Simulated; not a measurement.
# PbSr, r2SCAN: a self-consistent calculation at fixed positions

Program: an electronic-structure code (development build), plane waves with its own PAW datasets. The cell is a known structure type with other elements put in, at an estimated volume. It was generated, and needn't be a real material.

## Input

Lengths are in Å, energies in eV and positions fractional. Keys for the starting density, mixing and convergence are left out.

```yaml
crystal:
  lattice:
    - [4.066699, 0.0, 0.0]
    - [0.0, 4.066699, 0.0]
    - [0.0, 0.0, 4.066699]
  atoms:
    - { symbol: Pb, position: [0.0, 0.0, 0.0] }
    - { symbol: Sr, position: [0.5, 0.5, 0.5] }
kpoints:
  mp_grid: { grid: [5, 5, 5], shift: [0.0, 0.0, 0.0] }
magnetization:
  spin_polarized: false
scf:
  occupations: { method: fermi_dirac, width: 0.0195 }
  lower_state_search: "off"
hamiltonian:
  pseudopotentials: { kind: paw }
  xc: r2scan
basis:
  ecutwfc: 500
```

## Result

- Free energy: -15477.2325 eV per cell, -7738.6162 eV per atom (its zero depends on the PAW datasets)
- Energy extrapolated to zero smearing: -15477.2314 eV per cell
- Valence electrons: 24
- k-points at the start of the run: 10
- Spin: not polarised

Electrons near each atom are the smooth valence density's integral over a sphere (radii in Å: Pb 1.40, Sr 1.40). The spheres may overlap, only waves up to 11 Å⁻¹ are summed, and the values aren't ionic charges.

| Atom | Electrons |
|---|---|
| Pb 1 | 12.08 |
| Sr 2 | 8.03 |

Long-wave Fourier components of the smooth valence density, as the integral over the cell of the density times exp(-iG·r), in electrons:

| h k l | d, Å | Re | Im |
|---|---|---|---|
| 0 0 1 | 4.067 | 3.61 | 0.00 |
| 0 1 0 | 4.067 | 3.61 | 0.00 |
| 1 0 0 | 4.067 | 3.61 | 0.00 |
| 0 1 1 | 2.876 | 11.5 | 0.00 |
| 0 1 -1 | 2.876 | 11.5 | 0.00 |
| 1 0 1 | 2.876 | 11.5 | 0.00 |
| 1 0 -1 | 2.876 | 11.5 | 0.00 |
| 1 1 0 | 2.876 | 11.5 | 0.00 |
| 1 -1 0 | 2.876 | 11.5 | 0.00 |
| 1 1 1 | 2.348 | 2.10 | 0.00 |
| 1 1 -1 | 2.348 | 2.10 | 0.00 |
| 1 -1 1 | 2.348 | 2.10 | 0.00 |
| 1 -1 -1 | 2.348 | 2.10 | 0.00 |
| 0 0 2 | 2.033 | 6.79 | 0.00 |

This state isn't known to be the ground state.
